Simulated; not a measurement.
# Ti4Sn2, PBE: a self-consistent calculation at fixed positions

Program: an electronic-structure code (development build), plane waves with its own PAW datasets. The cell matches entry 1527932 of the Crystallography Open Database, at 1.031 times its volume per atom.

## Input

Lengths are in Å, energies in eV and positions fractional. Keys for the starting density, mixing and convergence are left out.

```yaml
crystal:
  lattice:
    - [4.700134, 0.0, 0.0]
    - [-2.350067, 4.070439, 0.0]
    - [0.0, 0.0, 5.75774]
  atoms:
    - { symbol: Ti, position: [0.3333, 0.6667, 0.75] }
    - { symbol: Ti, position: [0.6666, 0.3333, 0.25] }
    - { symbol: Sn, position: [0.3333, 0.6667, 0.25] }
    - { symbol: Sn, position: [0.6666, 0.3333, 0.75] }
    - { symbol: Ti, position: [0.0, 0.0, 0.0] }
    - { symbol: Ti, position: [0.0, 0.0, 0.5] }
kpoints:
  mp_grid: { grid: [5, 5, 3], shift: [0.0, 0.0, 0.5] }
magnetization:
  spin_polarized: false
scf:
  occupations: { method: fermi_dirac }
  lower_state_search: "off"
hamiltonian:
  pseudopotentials: { kind: paw }
  xc: pbe
basis:
  ecutwfc: 420
```

## Result

- Free energy: -22049.1026 eV per cell, -3674.8504 eV per atom (its zero depends on the PAW datasets)
- Energy extrapolated to zero smearing: -22049.0269 eV per cell
- Valence electrons: 76
- k-points at the start of the run: 18
- Spin: not polarised

Electrons near each atom are the smooth valence density's integral over a sphere (radii in Å: Ti 1.40, Sn 1.40). The spheres may overlap, only waves up to 11 Å⁻¹ are summed, and the values aren't ionic charges.

| Atom | Electrons |
|---|---|
| Ti 1 | 10.96 |
| Ti 2 | 10.96 |
| Sn 3 | 12.55 |
| Sn 4 | 12.55 |
| Ti 5 | 10.84 |
| Ti 6 | 10.84 |

Long-wave Fourier components of the smooth valence density, as its integral over the cell times exp(-iG·r), in electrons:

| h k l | d, Å | Re | Im |
|---|---|---|---|
| 0 1 0 | 4.070 | -1.18 | 0.00 |
| 1 0 0 | 4.070 | -1.19 | -0.01 |
| 1 -1 0 | 4.070 | -1.19 | -0.01 |
| 0 1 1 | 3.324 | 1.74 | 0.00 |
| 0 1 -1 | 3.324 | -1.74 | 0.00 |
| 1 0 1 | 3.324 | -1.74 | 0.00 |
| 1 0 -1 | 3.324 | 1.74 | 0.00 |
| 1 -1 1 | 3.324 | 1.74 | 0.00 |
| 1 -1 -1 | 3.324 | -1.74 | 0.00 |
| 0 0 2 | 2.879 | -16.0 | 0.00 |
| 0 1 2 | 2.350 | 23.7 | 0.00 |
| 0 1 -2 | 2.350 | 23.7 | 0.00 |
| 1 0 2 | 2.350 | 23.8 | 0.00 |
| 1 0 -2 | 2.350 | 23.8 | 0.00 |

This state isn't known to be the ground state.
